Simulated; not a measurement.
# ScAg, PBE with spin-orbit coupling: a self-consistent calculation at fixed positions

Program: an electronic-structure code (development build), plane waves with its own PAW datasets. The cell matches entry 1509537 of the Crystallography Open Database, at 0.990 times its volume per atom.

## Input

Lengths are in Å, energies in eV and positions fractional. Keys for the starting density, mixing and convergence are left out.

```yaml
crystal:
  lattice:
    - [3.400714, 0.0, 0.0]
    - [0.0, 3.400714, 0.0]
    - [0.0, 0.0, 3.400714]
  atoms:
    - { symbol: Sc, position: [0.5, 0.5, 0.5] }
    - { symbol: Ag, position: [0.0, 0.0, 0.0] }
kpoints:
  mp_grid: { grid: [5, 5, 5], shift: [0.0, 0.0, 0.0] }
magnetization:
  noncollinear: true
  spin_orbit: true
scf:
  occupations: { method: fermi_dirac }
hamiltonian:
  pseudopotentials: { kind: paw_fr }
  xc: pbe
basis:
  ecutwfc: 420
```

## Result

- Free energy: -9729.3952 eV per cell, -4864.6976 eV per atom (its zero depends on the PAW datasets)
- Energy extrapolated to zero smearing: -9729.3735 eV per cell
- Valence electrons: 30
- k-points at the start of the run: 10
- Spin: spinor wavefunctions, with every site's spin moment under 0.01 μB

Electrons near each atom are the smooth valence density's integral over a sphere (radii in Å: Sc 1.40, Ag 1.40). The spheres may overlap, only waves up to 11 Å⁻¹ are summed, and the values aren't ionic charges.

| Atom | Electrons |
|---|---|
| Sc 1 | 9.47 |
| Ag 2 | 18.20 |

Long-wave Fourier components of the smooth valence density, as its integral over the cell times exp(-iG·r), in electrons:

| h k l | d, Å | Re | Im |
|---|---|---|---|
| 0 0 1 | 3.401 | 6.80 | 0.00 |
| 0 1 0 | 3.401 | 6.80 | 0.00 |
| 1 0 0 | 3.401 | 6.80 | 0.00 |
| 0 1 1 | 2.405 | 15.4 | 0.00 |
| 0 1 -1 | 2.405 | 15.4 | 0.00 |
| 1 0 1 | 2.405 | 15.4 | 0.00 |
| 1 0 -1 | 2.405 | 15.4 | 0.00 |
| 1 1 0 | 2.405 | 15.4 | 0.00 |
| 1 -1 0 | 2.405 | 15.4 | 0.00 |
| 1 1 1 | 1.963 | 4.01 | 0.00 |
| 1 1 -1 | 1.963 | 4.01 | 0.00 |
| 1 -1 1 | 1.963 | 4.01 | 0.00 |
| 1 -1 -1 | 1.963 | 4.01 | 0.00 |
| 0 0 2 | 1.700 | 9.55 | 0.00 |

This state isn't known to be the ground state.
